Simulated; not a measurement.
# Sc3Ag3Sn3, r2SCAN: a self-consistent calculation at fixed positions

Program: an electronic-structure code (development build), plane waves with its own PAW datasets. The cell is strained, with displaced atoms. It was generated, and needn't be a real material.

## Input

Lengths are in Å, energies in eV and positions fractional. Keys for the starting density, mixing and convergence are left out.

```yaml
crystal:
  lattice:
    - [3.556887, 6.064712, -0.00463]
    - [-3.564693, 6.069219, 0.002489]
    - [-0.004361, -0.000757, 4.281627]
  atoms:
    - { symbol: Sc, position: [0.548339, 0.448407, 0.512069] }
    - { symbol: Sc, position: [0.441732, 0.995073, 0.486727] }
    - { symbol: Sc, position: [0.995658, 0.590356, 0.472095] }
    - { symbol: Ag, position: [0.222108, 0.753412, 0.023951] }
    - { symbol: Ag, position: [0.767657, 0.99832, 0.073913] }
    - { symbol: Ag, position: [0.997857, 0.248354, 0.991322] }
    - { symbol: Sn, position: [0.644382, 0.691161, 0.008324] }
    - { symbol: Sn, position: [0.322587, 0.338958, 0.037204] }
    - { symbol: Sn, position: [0.013392, 0.990991, 0.496029] }
kpoints:
  mp_grid: { grid: [3, 3, 4], shift: [0.0, 0.5, 0.5] }
magnetization:
  spin_polarized: false
scf:
  occupations: { method: gaussian, width: 0.0605 }
  lower_state_search: "off"
hamiltonian:
  pseudopotentials: { kind: paw }
  xc: r2scan
basis:
  ecutwfc: 500
```

## Result

- Free energy: -47353.0047 eV per cell, -5261.4450 eV per atom (its zero depends on the PAW datasets)
- Energy extrapolated to zero smearing: -47353.0046 eV per cell
- Valence electrons: 132
- k-points at the start of the run: 18
- Spin: not polarised

Electrons near each atom are the smooth valence density's integral over a sphere (radii in Å: Sc 1.40, Ag 1.40, Sn 1.40). The spheres may overlap, only waves up to 11 Å⁻¹ are summed, and the values aren't ionic charges.

| Atom | Electrons |
|---|---|
| Sc 1 | 9.39 |
| Sc 2 | 9.48 |
| Sc 3 | 9.46 |
| Ag 4 | 18.35 |
| Ag 5 | 18.32 |
| Ag 6 | 18.21 |
| Sn 7 | 12.55 |
| Sn 8 | 12.58 |
| Sn 9 | 12.59 |

Long-wave Fourier components of the smooth valence density, as the integral over the cell of the density times exp(-iG·r), in electrons:

| h k l | d, Å | Re | Im |
|---|---|---|---|
| 0 1 0 | 6.145 | 11.5 | 4.22 |
| 1 0 0 | 6.138 | 12.9 | -2.26 |
| 1 1 0 | 6.067 | 11.2 | 3.46 |
| 0 0 1 | 4.282 | 30.6 | -13.1 |
| 1 -1 0 | 3.561 | 8.61 | 17.2 |
| 1 2 0 | 3.519 | 3.21 | 14.4 |
| 0 1 1 | 3.516 | 3.45 | -6.58 |
| 2 1 0 | 3.515 | 11.3 | -12.9 |
| 1 0 -1 | 3.515 | 2.93 | -0.32 |
| 0 1 -1 | 3.510 | -1.42 | 3.96 |
| 1 0 1 | 3.509 | 7.41 | -1.25 |
| 1 1 -1 | 3.499 | -7.23 | -1.13 |
| 1 1 1 | 3.498 | 11.0 | 0.18 |
| 0 2 0 | 3.073 | -0.36 | 1.87 |

This state isn't known to be the ground state.
